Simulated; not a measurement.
# Be2H2Na2, revPBE: a self-consistent calculation at fixed positions

Program: an electronic-structure code (development build), plane waves with its own PAW datasets. The cell is a known structure type with other elements put in, at an estimated volume. It was generated, and needn't be a real material.

## Input

Lengths are in Å, energies in eV and positions fractional. Keys for the starting density, mixing and convergence are left out.

```yaml
crystal:
  lattice:
    - [3.396365, 0.0, 0.0]
    - [0.0, 3.4979, 0.0]
    - [1.295076, 0.0, 5.804738]
  atoms:
    - { symbol: Be, position: [0.164, 0.25, 0.236] }
    - { symbol: Be, position: [0.836, 0.75, 0.764] }
    - { symbol: H, position: [0.073, 0.25, 0.389] }
    - { symbol: H, position: [0.927, 0.75, 0.611] }
    - { symbol: Na, position: [0.32, 0.25, 0.821] }
    - { symbol: Na, position: [0.68, 0.75, 0.179] }
kpoints:
  mp_grid: { grid: [5, 5, 3], shift: [0.5, 0.0, 0.0] }
magnetization:
  spin_polarized: false
scf:
  occupations: { method: cold, width: 0.1275 }
  lower_state_search: "off"
hamiltonian:
  pseudopotentials: { kind: paw }
  xc: revpbe
basis:
  ecutwfc: 420
```

## Result

- Free energy: -3182.5989 eV per cell, -530.4331 eV per atom (its zero depends on the PAW datasets)
- Energy extrapolated to zero smearing: -3182.5984 eV per cell
- Valence electrons: 24
- k-points at the start of the run: 24
- Spin: not polarised

Electrons near each atom are the smooth valence density's integral over a sphere (radii in Å: Be 1.31, H 0.66, Na 1.40). The spheres may overlap, only waves up to 11 Å⁻¹ are summed, and the values aren't ionic charges.

| Atom | Electrons |
|---|---|
| Be 1 | 2.32 |
| Be 2 | 2.32 |
| H 3 | 0.95 |
| H 4 | 0.95 |
| Na 5 | 8.61 |
| Na 6 | 8.61 |

Long-wave Fourier components of the smooth valence density, as its integral over the cell times exp(-iG·r), in electrons:

| h k l | d, Å | Re | Im |
|---|---|---|---|
| 0 0 1 | 5.805 | 5.82 | 0.00 |
| 1 0 0 | 3.315 | -3.61 | 0.00 |
| 1 0 1 | 3.194 | 5.93 | 0.00 |
| 0 1 1 | 2.996 | 9.76 | 0.00 |
| 0 1 -1 | 2.996 | -9.76 | 0.00 |
| 0 0 2 | 2.902 | -8.60 | 0.00 |
| 1 0 -1 | 2.642 | -12.7 | 0.00 |
| 1 0 2 | 2.466 | 12.4 | 0.00 |
| 1 1 0 | 2.406 | -11.8 | 0.00 |
| 1 -1 0 | 2.406 | 11.8 | 0.00 |
| 1 1 1 | 2.358 | -9.69 | 0.00 |
| 1 -1 1 | 2.358 | 9.69 | 0.00 |
| 0 1 2 | 2.234 | 10.3 | 0.00 |
| 0 1 -2 | 2.234 | -10.3 | 0.00 |

This state isn't known to be the ground state.
